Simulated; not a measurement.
# Cs2F6Ge, PBEsol: a self-consistent calculation at fixed positions

Program: an electronic-structure code (development build), plane waves with its own PAW datasets. The cell is a known structure type with other elements put in, at an estimated volume. It was generated, and needn't be a real material.

## Input

Lengths are in Å, energies in eV and positions fractional. Keys for the starting density, mixing and convergence are left out.

```yaml
crystal:
  lattice:
    - [5.983843, 0.0, 0.0]
    - [-2.991921, 5.182162, 0.0]
    - [0.0, 0.0, 4.924847]
  atoms:
    - { symbol: Cs, position: [0.3333, 0.6667, 0.695] }
    - { symbol: Cs, position: [0.6667, 0.3333, 0.305] }
    - { symbol: F, position: [0.144, 0.856, 0.213] }
    - { symbol: F, position: [0.144, 0.288, 0.213] }
    - { symbol: F, position: [0.712, 0.856, 0.213] }
    - { symbol: F, position: [0.856, 0.144, 0.787] }
    - { symbol: F, position: [0.288, 0.144, 0.787] }
    - { symbol: F, position: [0.856, 0.712, 0.787] }
    - { symbol: Ge, position: [0.0, 0.0, 0.0] }
kpoints:
  mp_grid: { grid: [4, 4, 4], shift: [0.0, 0.0, 0.0] }
magnetization:
  spin_polarized: false
scf:
  occupations: { method: gaussian, width: 0.0359 }
  lower_state_search: "off"
hamiltonian:
  pseudopotentials: { kind: paw }
  xc: pbesol
basis:
  ecutwfc: 420
```

## Result

- Free energy: -20236.0398 eV per cell, -2248.4489 eV per atom (its zero depends on the PAW datasets)
- Energy extrapolated to zero smearing: -20236.0398 eV per cell
- Valence electrons: 74
- k-points at the start of the run: 24
- Spin: not polarised

Electrons near each atom are the smooth valence density's integral over a sphere (radii in Å: Cs 1.40, F 0.96, Ge 1.40). The spheres may overlap, only waves up to 11 Å⁻¹ are summed, and the values aren't ionic charges.

| Atom | Electrons |
|---|---|
| Cs 1 | 6.73 |
| Cs 2 | 6.73 |
| F 3 | 6.72 |
| F 4 | 6.72 |
| F 5 | 6.72 |
| F 6 | 6.72 |
| F 7 | 6.72 |
| F 8 | 6.72 |
| Ge 9 | 15.01 |

Long-wave Fourier components of the smooth valence density, as the integral over the cell of the density times exp(-iG·r), in electrons:

| h k l | d, Å | Re | Im |
|---|---|---|---|
| 0 1 0 | 5.182 | 18.8 | 0.00 |
| 1 0 0 | 5.182 | 18.8 | 0.00 |
| 1 -1 0 | 5.182 | 18.8 | 0.00 |
| 0 0 1 | 4.925 | 16.6 | 0.00 |
| 0 1 1 | 3.570 | 14.6 | 0.00 |
| 0 1 -1 | 3.570 | 14.0 | 0.00 |
| 1 0 1 | 3.570 | 14.0 | 0.00 |
| 1 0 -1 | 3.570 | 14.6 | 0.00 |
| 1 -1 1 | 3.570 | 14.6 | 0.00 |
| 1 -1 -1 | 3.570 | 14.0 | 0.00 |
| 1 1 0 | 2.992 | 6.35 | 0.00 |
| 1 -2 0 | 2.992 | 6.35 | 0.00 |
| 2 -1 0 | 2.992 | 6.35 | 0.00 |
| 0 2 0 | 2.591 | -7.05 | 0.00 |

This state isn't known to be the ground state.
